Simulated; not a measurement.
# As2HoNb2, PBE: a self-consistent calculation at fixed positions

Program: an electronic-structure code (development build), plane waves with its own PAW datasets. The cell is a known structure type with other elements put in, at an estimated volume. It was generated, and needn't be a real material.

## Input

Lengths are in Å, energies in eV and positions fractional. Keys for the starting density, mixing and convergence are left out.

```yaml
crystal:
  lattice:
    - [2.12274225, 3.67669727, 0.0]
    - [-2.12274225, 3.67669727, 0.0]
    - [0.0, 0.0, 7.15503378]
  atoms:
    - { symbol: As, position: [0.3333, 0.3334, 0.26] }
    - { symbol: As, position: [0.6667, 0.6666, 0.74] }
    - { symbol: Ho, position: [0.0, 0.0, 0.0] }
    - { symbol: Nb, position: [0.3333, 0.3334, 0.62] }
    - { symbol: Nb, position: [0.6667, 0.6666, 0.38] }
kpoints:
  mp_grid: { grid: [5, 5, 3], shift: [0.0, 0.0, 0.0] }
magnetization:
  spin_polarized: true
scf:
  occupations: { method: gaussian, width: 0.0467 }
hamiltonian:
  pseudopotentials: { kind: paw }
  xc: pbe
basis:
  ecutwfc: 420
```

## Result

- Free energy: -30139.4399 eV per cell, -6027.8880 eV per atom (its zero depends on the PAW datasets)
- Energy extrapolated to zero smearing: -30139.4348 eV per cell
- Valence electrons: 77
- k-points at the start of the run: 38 (the crystal's symmetry wasn't imposed)
- Spin: collinear
- Total spin moment of the cell: about 3.5 μB

Electrons near each atom are the smooth valence density's integral over a sphere (radii in Å: As 1.40, Ho 1.40, Nb 1.40). The spheres may overlap, only waves up to 11 Å⁻¹ are summed, and the values aren't ionic charges. The spin moments are the program's own, from other spheres that don't overlap.

| Atom | Electrons | Spin moment, μB |
|---|---|---|
| As 1 | 14.45 | 0.00 |
| As 2 | 14.45 | 0.00 |
| Ho 3 | 18.83 | 3.51 |
| Nb 4 | 11.41 | -0.01 |
| Nb 5 | 11.41 | -0.01 |

Long-wave Fourier components of the smooth valence density, as its integral over the cell times exp(-iG·r), in electrons:

| h k l | d, Å | Re | Im |
|---|---|---|---|
| 0 0 1 | 7.155 | 0.64 | 0.00 |
| 0 1 0 | 3.677 | -4.41 | 0.00 |
| 1 0 0 | 3.677 | -4.39 | 0.00 |
| 1 1 0 | 3.677 | -4.39 | 0.00 |
| 0 0 2 | 3.578 | -6.04 | 0.00 |
| 0 1 1 | 3.270 | 10.7 | 0.00 |
| 0 1 -1 | 3.270 | 30.0 | 0.00 |
| 1 0 1 | 3.270 | 10.7 | 0.00 |
| 1 0 -1 | 3.270 | 30.0 | 0.00 |
| 1 1 1 | 3.270 | 30.0 | 0.00 |
| 1 1 -1 | 3.270 | 10.7 | 0.00 |
| 0 1 2 | 2.564 | 13.0 | 0.00 |
| 0 1 -2 | 2.564 | 28.2 | 0.00 |
| 1 0 2 | 2.564 | 13.0 | 0.00 |

This state isn't known to be the ground state. An open f shell has many self-consistent states, and a run often ends in a higher one.
